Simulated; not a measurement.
# Ir2Si2La, a composed functional +U: a self-consistent calculation at fixed positions

Program: an electronic-structure code (development build), plane waves with its own PAW datasets. The cell is a known structure type with other elements put in, at an estimated volume. It was generated, and needn't be a real material.

## Input

Lengths are in Å, energies in eV and positions fractional. Keys for the starting density, mixing and convergence are left out.

```yaml
crystal:
  lattice:
    - [0.0, 4.146168, 0.0]
    - [4.146168, 0.0, 0.0]
    - [2.073084, 2.073084, -5.110511]
  atoms:
    - { symbol: Ir, position: [0.75, 0.25, 0.5] }
    - { symbol: Ir, position: [0.25, 0.75, 0.5] }
    - { symbol: Si, position: [0.375, 0.375, 0.25] }
    - { symbol: Si, position: [0.625, 0.625, 0.75] }
    - { symbol: La, position: [0.0, 0.0, 0.0] }
kpoints:
  mp_grid: { grid: [5, 5, 4], shift: [0.0, 0.0, 0.0] }
magnetization:
  spin_polarized: false
scf:
  occupations: { method: tetrahedron }
  lower_state_search: "off"
hamiltonian:
  pseudopotentials: { kind: paw }
  xc: { exchange: { rpbe: 0.15, rpw86: 0.85 }, correlation: lda }
  hubbard:
    projectors: all-electron-ortho-atomic
    sites: [{ species: Ir, l: d, u_eff: 1.4 }]
basis:
  ecutwfc: 420
```

## Result

- Free energy: -31872.5727 eV per cell, -6374.5145 eV per atom (its zero depends on the PAW datasets)
- Valence electrons: 53
- k-points at the start of the run: 33
- Spin: not polarised

Electrons near each atom are the smooth valence density's integral over a sphere (radii in Å: Ir 1.40, Si 1.40, La 1.40). The spheres may overlap, only waves up to 11 Å⁻¹ are summed, and the values aren't ionic charges.

| Atom | Electrons |
|---|---|
| Ir 1 | 16.25 |
| Ir 2 | 16.25 |
| Si 3 | 3.94 |
| Si 4 | 3.94 |
| La 5 | 8.30 |

Eigenvalues of the Hubbard occupation matrices (for one spin):

- Ir 1 5d: 0.69 0.81 0.84 0.84 0.88
- Ir 2 5d: 0.69 0.81 0.84 0.84 0.88

Long-wave Fourier components of the smooth valence density, as its integral over the cell times exp(-iG·r), in electrons:

| h k l | d, Å | Re | Im |
|---|---|---|---|
| 0 0 1 | 5.111 | -20.6 | 0.00 |
| 0 1 0 | 3.842 | 3.06 | 0.00 |
| 0 1 1 | 3.842 | 3.06 | 0.00 |
| 1 0 0 | 3.842 | 3.06 | 0.00 |
| 1 0 1 | 3.842 | 3.06 | 0.00 |
| 1 1 1 | 2.932 | -13.7 | 0.00 |
| 1 -1 0 | 2.932 | -13.7 | 0.00 |
| 0 1 2 | 2.632 | 4.15 | 0.00 |
| 0 1 -1 | 2.632 | 4.15 | 0.00 |
| 1 0 2 | 2.632 | 4.15 | 0.00 |
| 1 0 -1 | 2.632 | 4.15 | 0.00 |
| 0 0 2 | 2.555 | 18.1 | 0.00 |
| 1 1 0 | 2.543 | 19.5 | 0.00 |
| 1 1 2 | 2.543 | 19.5 | 0.00 |

This state isn't known to be the ground state.
